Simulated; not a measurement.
# Al2Rb2O4, a composed functional: a self-consistent calculation at fixed positions

Program: an electronic-structure code (development build), plane waves with its own PAW datasets. The cell is a known structure type with other elements put in, then strained and with its atoms displaced. It was generated, and needn't be a real material.

## Input

Lengths are in Å, energies in eV and positions fractional. Keys for the starting density, mixing and convergence are left out.

```yaml
crystal:
  lattice:
    - [0.037284, 4.032093, 4.03912]
    - [4.177114, -0.006, 4.082404]
    - [4.191466, 4.089729, -0.020352]
  atoms:
    - { symbol: Al, position: [0.125892, 0.125878, 0.118644] }
    - { symbol: Al, position: [0.866387, 0.88348, 0.865671] }
    - { symbol: Rb, position: [0.376656, 0.378475, 0.359584] }
    - { symbol: Rb, position: [0.626083, 0.607538, 0.636178] }
    - { symbol: O, position: [0.001216, 0.992678, 0.014135] }
    - { symbol: O, position: [0.503289, 0.996566, 0.013195] }
    - { symbol: O, position: [0.01137, 0.991586, 0.484429] }
    - { symbol: O, position: [0.00433, 0.507496, 0.981421] }
kpoints:
  mp_grid: { grid: [4, 4, 4], shift: [0.5, 0.5, 0.5] }
magnetization:
  spin_polarized: false
scf:
  occupations: { method: fermi_dirac, width: 0.1201 }
  lower_state_search: "off"
hamiltonian:
  pseudopotentials: { kind: paw }
  xc: { exchange: rpw86, correlation: pbe }
basis:
  ecutwfc: 420
```

## Result

- Free energy: -10007.7274 eV per cell, -1250.9659 eV per atom (its zero depends on the PAW datasets)
- Energy extrapolated to zero smearing: -10007.7274 eV per cell
- Valence electrons: 48
- k-points at the start of the run: 32
- Spin: not polarised

Electrons near each atom are the smooth valence density's integral over a sphere (radii in Å: Al 1.40, Rb 1.40, O 0.95). The spheres may overlap, only waves up to 11 Å⁻¹ are summed, and the values aren't ionic charges.

| Atom | Electrons |
|---|---|
| Al 1 | 4.43 |
| Al 2 | 4.06 |
| Rb 3 | 7.44 |
| Rb 4 | 7.44 |
| O 5 | 5.78 |
| O 6 | 5.83 |
| O 7 | 5.78 |
| O 8 | 5.77 |

Long-wave Fourier components of the smooth valence density, as the integral over the cell of the density times exp(-iG·r), in electrons:

| h k l | d, Å | Re | Im |
|---|---|---|---|
| 0 0 1 | 4.769 | 4.99 | -0.89 |
| 0 1 0 | 4.747 | 3.75 | 0.47 |
| 1 1 1 | 4.737 | -4.13 | -0.16 |
| 1 0 0 | 4.680 | 4.20 | -0.36 |
| 0 1 1 | 4.165 | -0.11 | -1.78 |
| 1 1 0 | 4.071 | 0.76 | 0.53 |
| 1 0 1 | 4.063 | -1.01 | 0.37 |
| 1 1 2 | 2.927 | -8.66 | -0.38 |
| 1 2 1 | 2.920 | -8.60 | -1.13 |
| 1 0 -1 | 2.903 | 8.55 | 0.03 |
| 0 1 -1 | 2.899 | 8.50 | 2.21 |
| 1 -1 0 | 2.890 | 8.46 | -1.06 |
| 2 1 1 | 2.853 | -8.36 | -1.21 |
| 1 2 2 | 2.510 | 12.0 | 1.96 |

This state isn't known to be the ground state.
